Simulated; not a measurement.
# La2HgO2, r2SCAN: a self-consistent calculation at fixed positions

Program: an electronic-structure code (development build), plane waves with its own PAW datasets. The cell is a known structure type with other elements put in, at an estimated volume. It was generated, and needn't be a real material.

## Input

Lengths are in Å, energies in eV and positions fractional. Keys for the starting density, mixing and convergence are left out.

```yaml
crystal:
  lattice:
    - [0.0, 3.8465, 0.0]
    - [3.8465, 0.0, 0.0]
    - [1.92325, 1.92325, -6.796006]
  atoms:
    - { symbol: La, position: [0.331, 0.331, 0.338] }
    - { symbol: La, position: [0.669, 0.669, 0.662] }
    - { symbol: Hg, position: [0.0, 0.0, 0.0] }
    - { symbol: O, position: [0.141, 0.141, 0.718] }
    - { symbol: O, position: [0.859, 0.859, 0.282] }
kpoints:
  mp_grid: { grid: [5, 5, 3], shift: [0.5, 0.5, 0.5] }
magnetization:
  spin_polarized: false
scf:
  occupations: { method: fermi_dirac }
  lower_state_search: "off"
hamiltonian:
  pseudopotentials: { kind: paw }
  xc: r2scan
basis:
  ecutwfc: 500
```

## Result

- Free energy: -27496.4995 eV per cell, -5499.2999 eV per atom (its zero depends on the PAW datasets)
- Energy extrapolated to zero smearing: -27496.4498 eV per cell
- Valence electrons: 54
- k-points at the start of the run: 24
- Spin: not polarised

Electrons near each atom are the smooth valence density's integral over a sphere (radii in Å: La 1.40, Hg 1.40, O 0.95). The spheres may overlap, only waves up to 11 Å⁻¹ are summed, and the values aren't ionic charges.

| Atom | Electrons |
|---|---|
| La 1 | 8.26 |
| La 2 | 8.26 |
| Hg 3 | 19.08 |
| O 4 | 5.72 |
| O 5 | 5.72 |

Long-wave Fourier components of the smooth valence density, as its integral over the cell times exp(-iG·r), in electrons:

| h k l | d, Å | Re | Im |
|---|---|---|---|
| 0 0 1 | 6.796 | 6.59 | 0.00 |
| 0 1 0 | 3.701 | 15.4 | 0.00 |
| 0 1 1 | 3.701 | 15.4 | 0.00 |
| 1 0 0 | 3.701 | 15.4 | 0.00 |
| 1 0 1 | 3.701 | 15.4 | 0.00 |
| 0 0 2 | 3.398 | 0.92 | 0.00 |
| 0 1 2 | 2.932 | 12.0 | 0.00 |
| 0 1 -1 | 2.932 | 12.0 | 0.00 |
| 1 0 2 | 2.932 | 12.0 | 0.00 |
| 1 0 -1 | 2.932 | 12.0 | 0.00 |
| 1 1 1 | 2.720 | 26.3 | 0.00 |
| 1 -1 0 | 2.720 | 26.3 | 0.00 |
| 1 1 0 | 2.525 | 6.04 | 0.00 |
| 1 1 2 | 2.525 | 6.04 | 0.00 |

This state isn't known to be the ground state.
